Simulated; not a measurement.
# KS2Cr, HSE06: a self-consistent calculation at fixed positions

Program: an electronic-structure code (development build), plane waves with its own PAW datasets. The cell is a known structure type with other elements put in, at an estimated volume. It was generated, and needn't be a real material.

## Input

Lengths are in Å, energies in eV and positions fractional. Keys for the starting density, mixing and convergence are left out.

```yaml
crystal:
  lattice:
    - [3.5070959, 0.0, 0.0]
    - [-1.75354745, 3.03724082, 0.0]
    - [-1.75354745, 1.01241361, 8.15774374]
  atoms:
    - { symbol: K, position: [0.5, 0.5, 0.5], spin: 0.0 }
    - { symbol: S, position: [0.264, 0.736, 0.792], spin: 0.0 }
    - { symbol: S, position: [0.736, 0.264, 0.208], spin: 0.0 }
    - { symbol: Cr, position: [0.0, 0.0, 0.0], spin: 3.0 }
kpoints:
  mp_grid: { grid: [4, 4, 1], shift: [0, 0, 0] }
magnetization:
  spin_polarized: true
scf:
  occupations: { method: fermi_dirac }
hamiltonian:
  pseudopotentials: { kind: paw }
  xc: hse06
basis:
  ecutwfc: 420
```

## Result

The hybrid ran on the mesh above. Its free energy and density were then corrected to a 6×6×3 mesh, by adding the change that a PBE run showed between the two meshes.

- Free energy: -6723.7730 eV per cell, -1680.9433 eV per atom (its zero depends on the PAW datasets)
- Valence electrons: 35
- k-points at the start of the run: 7
- Spin: collinear
- Total spin moment of the cell: about 3.0 μB

Electrons near each atom are the smooth valence density's integral over a sphere (radii in Å: K 1.40, S 1.32, Cr 1.40). The spheres may overlap, only waves up to 11 Å⁻¹ are summed, and the values aren't ionic charges. The spin moments are the program's own, from other spheres that don't overlap.

| Atom | Electrons | Spin moment, μB |
|---|---|---|
| K 1 | 7.87 | -0.01 |
| S 2 | 5.28 | -0.18 |
| S 3 | 5.28 | -0.18 |
| Cr 4 | 12.75 | 3.18 |

Long-wave Fourier components of the smooth valence density, as its integral over the cell times exp(-iG·r), in electrons:

| h k l | d, Å | Re | Im |
|---|---|---|---|
| 0 0 1 | 8.158 | 7.86 | 0.00 |
| 0 0 2 | 4.079 | 10.1 | 0.00 |
| 0 1 0 | 3.014 | 3.74 | 0.00 |
| 1 -1 -1 | 3.014 | 3.74 | 0.00 |
| 1 0 0 | 3.014 | 3.74 | 0.00 |
| 0 1 1 | 2.948 | 9.09 | 0.00 |
| 1 0 -1 | 2.948 | 9.09 | 0.00 |
| 1 -1 0 | 2.948 | 9.09 | 0.00 |
| 0 1 -1 | 2.720 | 17.4 | 0.00 |
| 1 0 1 | 2.720 | 17.4 | 0.00 |
| 1 -1 -2 | 2.720 | 17.4 | 0.00 |
| 0 0 3 | 2.719 | 1.04 | 0.00 |
| 0 1 2 | 2.581 | 2.38 | 0.00 |
| 1 0 -2 | 2.581 | 2.38 | 0.00 |

This state isn't known to be the ground state. A hybrid can settle in a wrong state on a partly filled d or f shell, so these values are doubtful.
